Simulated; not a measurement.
# Zn2Fe4O8, PBE +U: a self-consistent calculation at fixed positions

Program: an electronic-structure code (development build), plane waves with its own PAW datasets. The cell matches entry 1010130 of the Crystallography Open Database, at 1.007 times its volume per atom.

## Input

Lengths are in Å, energies in eV and positions fractional. Keys for the starting density, mixing and convergence are left out.

```yaml
crystal:
  lattice:
    - [0.0, 4.18494598, 4.18494598]
    - [4.18494598, 0.0, 4.18494598]
    - [4.18494598, 4.18494598, 0.0]
  atoms:
    - { symbol: Zn, position: [0.0, 0.0, 0.0] }
    - { symbol: Zn, position: [0.25, 0.25, 0.25] }
    - { symbol: Fe, position: [0.625, 0.625, 0.625] }
    - { symbol: Fe, position: [0.125, 0.625, 0.625] }
    - { symbol: Fe, position: [0.625, 0.625, 0.125] }
    - { symbol: Fe, position: [0.625, 0.125, 0.625] }
    - { symbol: O, position: [0.375, 0.375, 0.375] }
    - { symbol: O, position: [0.375, 0.875, 0.875] }
    - { symbol: O, position: [0.375, 0.375, 0.875] }
    - { symbol: O, position: [0.875, 0.375, 0.875] }
    - { symbol: O, position: [0.875, 0.375, 0.375] }
    - { symbol: O, position: [0.875, 0.875, 0.875] }
    - { symbol: O, position: [0.375, 0.875, 0.375] }
    - { symbol: O, position: [0.875, 0.875, 0.375] }
kpoints:
  mp_grid: { grid: [4, 4, 4], shift: [0.0, 0.0, 0.0] }
magnetization:
  spin_polarized: true
scf:
  occupations: { method: fermi_dirac }
hamiltonian:
  pseudopotentials: { kind: paw }
  xc: pbe
  hubbard:
    projectors: all-electron-ortho-atomic
    sites: [{ species: Fe, l: d, u_eff: 6.9 }]
basis:
  ecutwfc: 420
```

## Result

- Free energy: -29085.1194 eV per cell, -2077.5085 eV per atom (its zero depends on the PAW datasets)
- Energy extrapolated to zero smearing: -29085.1194 eV per cell
- Valence electrons: 136
- k-points at the start of the run: 8
- Spin: collinear
- Total spin moment of the cell: about 20.0 μB

Electrons near each atom are the smooth valence density's integral over a sphere (radii in Å: Zn 1.40, Fe 1.40, O 0.95). The spheres may overlap, only waves up to 11 Å⁻¹ are summed, and the values aren't ionic charges. The spin moments are the program's own, from other spheres that don't overlap.

| Atom | Electrons | Spin moment, μB |
|---|---|---|
| Zn 1 | 12.91 | 0.06 |
| Zn 2 | 12.91 | 0.06 |
| Fe 3 | 15.40 | 4.02 |
| Fe 4 | 15.40 | 4.02 |
| Fe 5 | 15.40 | 4.02 |
| Fe 6 | 15.40 | 4.02 |
| O 7 | 5.75 | 0.27 |
| O 8 | 5.75 | 0.27 |
| O 9 | 5.75 | 0.27 |
| O 10 | 5.75 | 0.27 |
| O 11 | 5.75 | 0.27 |
| O 12 | 5.75 | 0.27 |
| O 13 | 5.75 | 0.27 |
| O 14 | 5.75 | 0.27 |

Long-wave Fourier components of the smooth valence density, as its integral over the cell times exp(-iG·r), in electrons:

| h k l | d, Å | Re | Im |
|---|---|---|---|
| 0 0 1 | 4.832 | -8.92 | 8.92 |
| 0 1 0 | 4.832 | -8.92 | 8.92 |
| 1 0 0 | 4.832 | -8.92 | 8.92 |
| 1 1 1 | 4.832 | -8.92 | -8.92 |
| 1 2 1 | 2.959 | 16.6 | 0.00 |
| 2 1 1 | 2.959 | 16.6 | 0.00 |
| 0 1 -1 | 2.959 | 16.6 | 0.00 |
| 1 0 -1 | 2.959 | 16.6 | 0.00 |
| 1 1 2 | 2.959 | 16.6 | 0.00 |
| 1 -1 0 | 2.959 | 16.6 | 0.00 |
| 0 1 2 | 2.524 | 21.8 | 21.8 |
| 0 2 1 | 2.524 | 21.8 | 21.8 |
| 1 0 2 | 2.524 | 21.8 | 21.8 |
| 1 1 -1 | 2.524 | 21.8 | -21.8 |

This state isn't known to be the ground state.
